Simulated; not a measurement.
# Sr2F2Bi2S4Ni2Si2Ca, a composed functional: a self-consistent calculation at fixed positions

Program: an electronic-structure code (development build), plane waves with its own PAW datasets. The cell is a stack of two films. It was generated, and needn't be a real material.

## Input

Lengths are in Å, energies in eV and positions fractional. Keys for the starting density, mixing and convergence are left out.

```yaml
crystal:
  lattice:
    - [4.147177, -0.014168, 0.005507]
    - [0.014168, -4.085037, 0.031927]
    - [0.026837, -0.155601, 19.614439]
  atoms:
    - { symbol: Sr, position: [0.176483, 0.440982, 0.276521] }
    - { symbol: Sr, position: [0.688723, 0.937559, 0.128688] }
    - { symbol: F, position: [0.192556, 0.934193, 0.200422] }
    - { symbol: F, position: [0.680192, 0.439297, 0.199279] }
    - { symbol: Bi, position: [0.193019, 0.435298, 0.653954] }
    - { symbol: Bi, position: [0.682131, 0.943747, 0.472246] }
    - { symbol: S, position: [0.182857, 0.428136, 0.473632] }
    - { symbol: S, position: [0.70592, 0.944371, 0.649459] }
    - { symbol: S, position: [0.189172, 0.451625, 0.064106] }
    - { symbol: S, position: [0.682442, 0.935772, 0.336926] }
    - { symbol: Ni, position: [0.084241, 0.329608, 0.831888] }
    - { symbol: Ni, position: [0.57566, 0.83127, 0.834723] }
    - { symbol: Si, position: [0.600433, 0.304558, 0.774874] }
    - { symbol: Si, position: [0.072094, 0.818652, 0.891469] }
    - { symbol: Ca, position: [0.587399, 0.331515, 0.950858] }
kpoints:
  mp_grid: { grid: [4, 5, 1], shift: [0.5, 0.5, 0.0] }
magnetization:
  spin_polarized: false
scf:
  occupations: { method: fermi_dirac, width: 0.0237 }
  lower_state_search: "off"
hamiltonian:
  pseudopotentials: { kind: paw }
  xc: { exchange: r2scan, correlation: pbesol }
total_charge: 2
basis:
  ecutwfc: 500
```

## Result

- Free energy: -52067.7475 eV per cell, -3471.1832 eV per atom (its zero depends on the PAW datasets)
- Energy extrapolated to zero smearing: -52067.7302 eV per cell
- Valence electrons: 140
- k-points at the start of the run: 10
- Spin: not polarised

Electrons near each atom are the smooth valence density's integral over a sphere (radii in Å: Sr 1.40, F 0.96, Bi 1.40, S 1.32, Ni 1.38, Si 1.40, Ca 1.40). The spheres may overlap, only waves up to 11 Å⁻¹ are summed, and the values aren't ionic charges.

| Atom | Electrons |
|---|---|
| Sr 1 | 7.95 |
| Sr 2 | 7.98 |
| F 3 | 6.74 |
| F 4 | 6.75 |
| Bi 5 | 12.44 |
| Bi 6 | 12.47 |
| S 7 | 5.16 |
| S 8 | 5.18 |
| S 9 | 5.13 |
| S 10 | 5.14 |
| Ni 11 | 17.69 |
| Ni 12 | 17.71 |
| Si 13 | 3.27 |
| Si 14 | 3.32 |
| Ca 15 | 8.36 |

Long-wave Fourier components of the smooth valence density, as its integral over the cell times exp(-iG·r), in electrons:

| h k l | d, Å | Re | Im |
|---|---|---|---|
| 0 0 1 | 19.613 | 10.5 | 16.1 |
| 0 0 2 | 9.806 | -19.8 | 15.1 |
| 0 0 3 | 6.537 | -36.1 | 7.15 |
| 0 0 4 | 4.903 | -14.0 | -0.66 |
| 1 0 0 | 4.147 | -6.29 | 2.91 |
| 0 1 0 | 4.085 | -3.11 | -6.35 |
| 1 0 1 | 4.059 | 1.14 | 0.19 |
| 1 0 -1 | 4.055 | -8.59 | -0.34 |
| 0 1 1 | 4.011 | -0.06 | -11.3 |
| 0 1 -1 | 3.986 | -11.4 | 2.16 |
| 0 0 5 | 3.922 | 5.90 | -41.5 |
| 1 0 2 | 3.823 | -13.1 | 5.74 |
| 1 0 -2 | 3.816 | -0.41 | 15.2 |
| 0 1 2 | 3.792 | 6.70 | 4.83 |

This state isn't known to be the ground state.
